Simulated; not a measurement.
# Bi4S4I4, a composed functional: a self-consistent calculation at fixed positions

Program: an electronic-structure code (development build), plane waves with its own PAW datasets. The cell is a crystal's, with a point defect. It was generated, and needn't be a real material.

## Input

Lengths are in Å, energies in eV and positions fractional. Keys for the starting density, mixing and convergence are left out.

```yaml
crystal:
  lattice:
    - [8.377805, 0.001959, 0.008229]
    - [0.00235, 10.046682, -0.006754]
    - [0.004027, -0.002755, 4.113351]
  atoms:
    - { symbol: Bi, position: [0.121987, 0.12565, 0.254258] }
    - { symbol: Bi, position: [0.869688, 0.871943, 0.755451] }
    - { symbol: S, position: [0.619125, 0.365512, 0.228126] }
    - { symbol: Bi, position: [0.368186, 0.632577, 0.746363] }
    - { symbol: I, position: [0.496856, 0.831904, 0.222968] }
    - { symbol: I, position: [0.522905, 0.182812, 0.738824] }
    - { symbol: I, position: [0.983387, 0.685107, 0.273291] }
    - { symbol: I, position: [0.01639, 0.310756, 0.775709] }
    - { symbol: S, position: [0.808174, 0.043468, 0.196487] }
    - { symbol: S, position: [0.19939, 0.964468, 0.73772] }
    - { symbol: Bi, position: [0.335117, 0.470084, 0.278227] }
    - { symbol: S, position: [0.695803, 0.533355, 0.73039] }
kpoints:
  mp_grid: { grid: [2, 2, 5], shift: [0.5, 0.5, 0.5] }
magnetization:
  spin_polarized: false
scf:
  occupations: { method: fermi_dirac }
  lower_state_search: "off"
hamiltonian:
  pseudopotentials: { kind: paw }
  xc:
    exchange: { pbe: { weight: 1.0, kappa: 0.509, mu: 0.1427 } }
    correlation: pbe
basis:
  ecutwfc: 420
```

## Result

- Free energy: -82294.1721 eV per cell, -6857.8477 eV per atom (its zero depends on the PAW datasets)
- Energy extrapolated to zero smearing: -82294.0978 eV per cell
- Valence electrons: 152
- k-points at the start of the run: 10
- Spin: not polarised

Electrons near each atom are the smooth valence density's integral over a sphere (radii in Å: Bi 1.40, S 1.32, I 1.40). The spheres may overlap, only waves up to 11 Å⁻¹ are summed, and the values aren't ionic charges.

| Atom | Electrons |
|---|---|
| Bi 1 | 12.75 |
| Bi 2 | 12.70 |
| S 3 | 4.98 |
| Bi 4 | 13.00 |
| I 5 | 15.07 |
| I 6 | 14.96 |
| I 7 | 15.10 |
| I 8 | 15.12 |
| S 9 | 5.21 |
| S 10 | 5.19 |
| Bi 11 | 13.05 |
| S 12 | 4.94 |

Long-wave Fourier components of the smooth valence density, as its integral over the cell times exp(-iG·r), in electrons:

| h k l | d, Å | Re | Im |
|---|---|---|---|
| 0 1 0 | 10.047 | 0.21 | 3.78 |
| 1 0 0 | 8.378 | 0.79 | -10.6 |
| 1 1 0 | 6.436 | 2.26 | 8.01 |
| 1 -1 0 | 6.433 | 11.8 | 13.8 |
| 0 2 0 | 5.023 | -15.2 | -3.98 |
| 1 2 0 | 4.309 | -19.4 | -5.91 |
| 1 -2 0 | 4.307 | 7.13 | -6.39 |
| 2 0 0 | 4.189 | 34.6 | 10.5 |
| 0 0 1 | 4.113 | 0.50 | 0.51 |
| 2 1 0 | 3.867 | -25.0 | -13.0 |
| 2 -1 0 | 3.866 | 32.5 | -10.5 |
| 0 1 -1 | 3.808 | -12.0 | -2.33 |
| 0 1 1 | 3.805 | 18.9 | 0.09 |
| 1 0 1 | 3.695 | -8.33 | 1.91 |

This state isn't known to be the ground state.
